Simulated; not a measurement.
# Ca2H2Br2, a composed functional: a self-consistent calculation at fixed positions

Program: an electronic-structure code (development build), plane waves with its own PAW datasets. The cell is strained, with displaced atoms. It was generated, and needn't be a real material.

## Input

Lengths are in Å, energies in eV and positions fractional. Keys for the starting density, mixing and convergence are left out.

```yaml
crystal:
  lattice:
    - [3.939795, -0.062968, -0.046008]
    - [-0.062968, 3.808341, -0.026073]
    - [-0.094342, -0.053464, 7.964691]
  atoms:
    - { symbol: Ca, position: [0.010035, 0.524454, 0.142493] }
    - { symbol: Ca, position: [0.485751, 0.003184, 0.845953] }
    - { symbol: H, position: [0.006033, 0.009154, 0.005871] }
    - { symbol: H, position: [0.52359, 0.507248, 0.004256] }
    - { symbol: Br, position: [0.999218, 0.53153, 0.668743] }
    - { symbol: Br, position: [0.490258, 0.978637, 0.334025] }
kpoints:
  mp_grid: { grid: [3, 3, 2], shift: [0, 0, 0] }
magnetization:
  spin_polarized: false
scf:
  occupations: { method: fermi_dirac, width: 0.0101 }
hamiltonian:
  pseudopotentials: { kind: paw }
  xc:
    exchange: hjs_pbesol
    correlation: pbesol
    exx: { coeff: 0.318, omega: 0.235 }
basis:
  ecutwfc: 420
```

## Result

The hybrid ran on the mesh above. Its free energy and density were then corrected to a 5×5×3 mesh, by adding the change that a PBEsol run showed between the two meshes.

- Free energy: -9157.9621 eV per cell, -1526.3270 eV per atom (its zero depends on the PAW datasets)
- Valence electrons: 36
- k-points at the start of the run: 10
- Spin: not polarised

Electrons near each atom are the smooth valence density's integral over a sphere (radii in Å: Ca 1.40, H 0.66, Br 1.40). The spheres may overlap, only waves up to 11 Å⁻¹ are summed, and the values aren't ionic charges.

| Atom | Electrons |
|---|---|
| Ca 1 | 8.42 |
| Ca 2 | 8.38 |
| H 3 | 0.69 |
| H 4 | 0.68 |
| Br 5 | 6.12 |
| Br 6 | 6.11 |

Long-wave Fourier components of the smooth valence density, as its integral over the cell times exp(-iG·r), in electrons:

| h k l | d, Å | Re | Im |
|---|---|---|---|
| 0 0 1 | 7.963 | 6.39 | 0.35 |
| 0 0 2 | 3.981 | -6.38 | -0.30 |
| 1 0 0 | 3.937 | 0.03 | -1.19 |
| 0 1 0 | 3.807 | 0.12 | 2.26 |
| 1 0 -1 | 3.563 | 0.52 | 3.12 |
| 1 0 1 | 3.496 | 0.38 | -3.88 |
| 0 1 -1 | 3.453 | -1.04 | -3.67 |
| 0 1 1 | 3.416 | 0.24 | 3.54 |
| 1 0 -2 | 2.833 | 0.40 | 15.0 |
| 1 -1 0 | 2.783 | -13.7 | -1.42 |
| 0 1 -2 | 2.771 | -1.68 | -14.7 |
| 1 0 2 | 2.767 | 0.90 | -13.7 |
| 0 1 2 | 2.732 | 0.32 | 13.2 |
| 1 1 0 | 2.693 | -12.9 | 0.52 |

This state isn't known to be the ground state.
